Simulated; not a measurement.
# SnAu, r2SCAN: a self-consistent calculation at fixed positions

Program: an electronic-structure code (development build), plane waves with its own PAW datasets. The cell is a crystal's, with a point defect. It was generated, and needn't be a real material.

## Input

Lengths are in Å, energies in eV and positions fractional. Keys for the starting density, mixing and convergence are left out.

```yaml
crystal:
  lattice:
    - [-0.000921, 3.325284, 3.35965]
    - [3.211506, 0.030174, 3.328555]
    - [3.221535, 3.304219, 0.020144]
  atoms:
    - { symbol: Sn, position: [0.9977, 0.992091, 0.990137] }
    - { symbol: Au, position: [0.248212, 0.257015, 0.239636] }
kpoints:
  mp_grid: { grid: [5, 5, 5], shift: [0.5, 0.0, 0.5] }
magnetization:
  spin_polarized: false
scf:
  occupations: { method: fermi_dirac }
  lower_state_search: "off"
hamiltonian:
  pseudopotentials: { kind: paw }
  xc: r2scan
basis:
  ecutwfc: 500
```

## Result

- Free energy: -19201.5503 eV per cell, -9600.7751 eV per atom (its zero depends on the PAW datasets)
- Energy extrapolated to zero smearing: -19201.5324 eV per cell
- Valence electrons: 33
- k-points at the start of the run: 63
- Spin: not polarised

Electrons near each atom are the smooth valence density's integral over a sphere (radii in Å: Sn 1.40, Au 1.40). The spheres may overlap, only waves up to 11 Å⁻¹ are summed, and the values aren't ionic charges.

| Atom | Electrons |
|---|---|
| Sn 1 | 12.05 |
| Au 2 | 17.79 |

Long-wave Fourier components of the smooth valence density, as its integral over the cell times exp(-iG·r), in electrons:

| h k l | d, Å | Re | Im |
|---|---|---|---|
| 1 0 0 | 3.810 | 9.75 | -13.8 |
| 1 1 1 | 3.809 | 9.07 | 15.1 |
| 0 0 1 | 3.779 | 10.4 | -13.2 |
| 0 1 0 | 3.763 | 8.89 | -13.4 |
| 1 1 0 | 3.334 | -3.96 | 0.99 |
| 1 0 1 | 3.299 | -3.91 | -0.30 |
| 0 1 1 | 3.217 | -3.90 | 0.70 |
| 2 1 1 | 2.363 | 15.4 | 1.30 |
| 0 1 -1 | 2.327 | 15.1 | -1.05 |
| 1 0 -1 | 2.319 | 15.1 | -0.77 |
| 1 2 1 | 2.311 | 15.0 | 0.99 |
| 1 1 2 | 2.307 | 14.9 | 2.02 |
| 1 -1 0 | 2.300 | 15.0 | 0.27 |
| 2 1 0 | 2.012 | 5.41 | 7.51 |

This state isn't known to be the ground state.
